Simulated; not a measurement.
# H7N4Na4, PBE: a self-consistent calculation at fixed positions

Program: an electronic-structure code (development build), plane waves with its own PAW datasets. The cell is a crystal's, with a point defect. It was generated, and needn't be a real material.

## Input

Lengths are in Å, energies in eV and positions fractional. Keys for the starting density, mixing and convergence are left out.

```yaml
crystal:
  lattice:
    - [-4.468754, -0.000784, 4.003906]
    - [4.452182, 0.008143, 3.985509]
    - [-0.003071, 5.190929, 3.99948]
  atoms:
    - { symbol: H, position: [0.322195, 0.406131, 0.89496] }
    - { symbol: H, position: [0.29877, 0.208147, 0.122669] }
    - { symbol: H, position: [0.57711, 0.667737, 0.107509] }
    - { symbol: H, position: [0.792888, 0.711938, 0.879929] }
    - { symbol: H, position: [0.47119, 0.062304, 0.363021] }
    - { symbol: H, position: [0.142882, 0.590618, 0.403794] }
    - { symbol: H, position: [0.979361, 0.560711, 0.609955] }
    - { symbol: "N", position: [0.245056, 0.249078, 0.99275] }
    - { symbol: "N", position: [0.76224, 0.776312, 0.996671] }
    - { symbol: "N", position: [0.515398, 0.010744, 0.513742] }
    - { symbol: "N", position: [0.974283, 0.491548, 0.502329] }
    - { symbol: Na, position: [0.863691, 0.866707, 0.275777] }
    - { symbol: Na, position: [0.143046, 0.140458, 0.704025] }
    - { symbol: Na, position: [0.892927, 0.400831, 0.219558] }
    - { symbol: Na, position: [0.602671, 0.117813, 0.789105] }
kpoints:
  mp_grid: { grid: [4, 4, 4], shift: [0.5, 0.0, 0.0] }
magnetization:
  spin_polarized: true
scf:
  occupations: { method: fermi_dirac }
hamiltonian:
  pseudopotentials: { kind: paw }
  xc: pbe
total_charge: 1
basis:
  ecutwfc: 420
```

## Result

- Free energy: -7594.2024 eV per cell, -506.2802 eV per atom (its zero depends on the PAW datasets)
- Energy extrapolated to zero smearing: -7594.1367 eV per cell
- Valence electrons: 62
- k-points at the start of the run: 32
- Spin: collinear
- Total spin moment of the cell: about 2.0 μB

Electrons near each atom are the smooth valence density's integral over a sphere (radii in Å: H 0.66, N 1.02, Na 1.40). The spheres may overlap, only waves up to 11 Å⁻¹ are summed, and the values aren't ionic charges. The spin moments are the program's own, from other spheres that don't overlap.

| Atom | Electrons | Spin moment, μB |
|---|---|---|
| H 1 | 1.43 | 0.00 |
| H 2 | 1.05 | 0.00 |
| H 3 | 1.02 | 0.00 |
| H 4 | 1.11 | 0.00 |
| H 5 | 0.90 | -0.01 |
| H 6 | 1.23 | 0.00 |
| H 7 | 1.10 | 0.00 |
| N 8 | 5.43 | 0.04 |
| N 9 | 5.28 | 0.05 |
| N 10 | 4.66 | 0.33 |
| N 11 | 5.38 | 0.04 |
| Na 12 | 8.36 | 0.00 |
| Na 13 | 8.33 | 0.00 |
| Na 14 | 8.34 | 0.01 |
| Na 15 | 8.38 | 0.00 |

Long-wave Fourier components of the smooth valence density, as its integral over the cell times exp(-iG·r), in electrons:

| h k l | d, Å | Re | Im |
|---|---|---|---|
| 0 0 1 | 5.187 | 0.70 | -0.03 |
| 1 0 1 | 5.170 | 7.70 | -9.71 |
| 1 0 0 | 5.170 | 10.0 | 9.69 |
| 0 1 1 | 5.160 | 10.7 | 9.76 |
| 0 1 0 | 5.148 | 8.72 | -10.1 |
| 1 -1 0 | 4.460 | 0.80 | -1.39 |
| 1 1 1 | 3.995 | -0.65 | 1.09 |
| 1 -1 -1 | 3.385 | 11.6 | 0.74 |
| 1 -1 1 | 3.379 | 12.8 | 0.99 |
| 1 1 2 | 3.168 | -22.8 | 0.79 |
| 1 1 0 | 3.162 | -22.5 | 1.63 |
| 0 1 2 | 2.992 | -11.1 | 10.1 |
| 1 0 2 | 2.992 | -11.3 | -12.2 |
| 1 0 -1 | 2.992 | -12.5 | 11.7 |

This state isn't known to be the ground state.
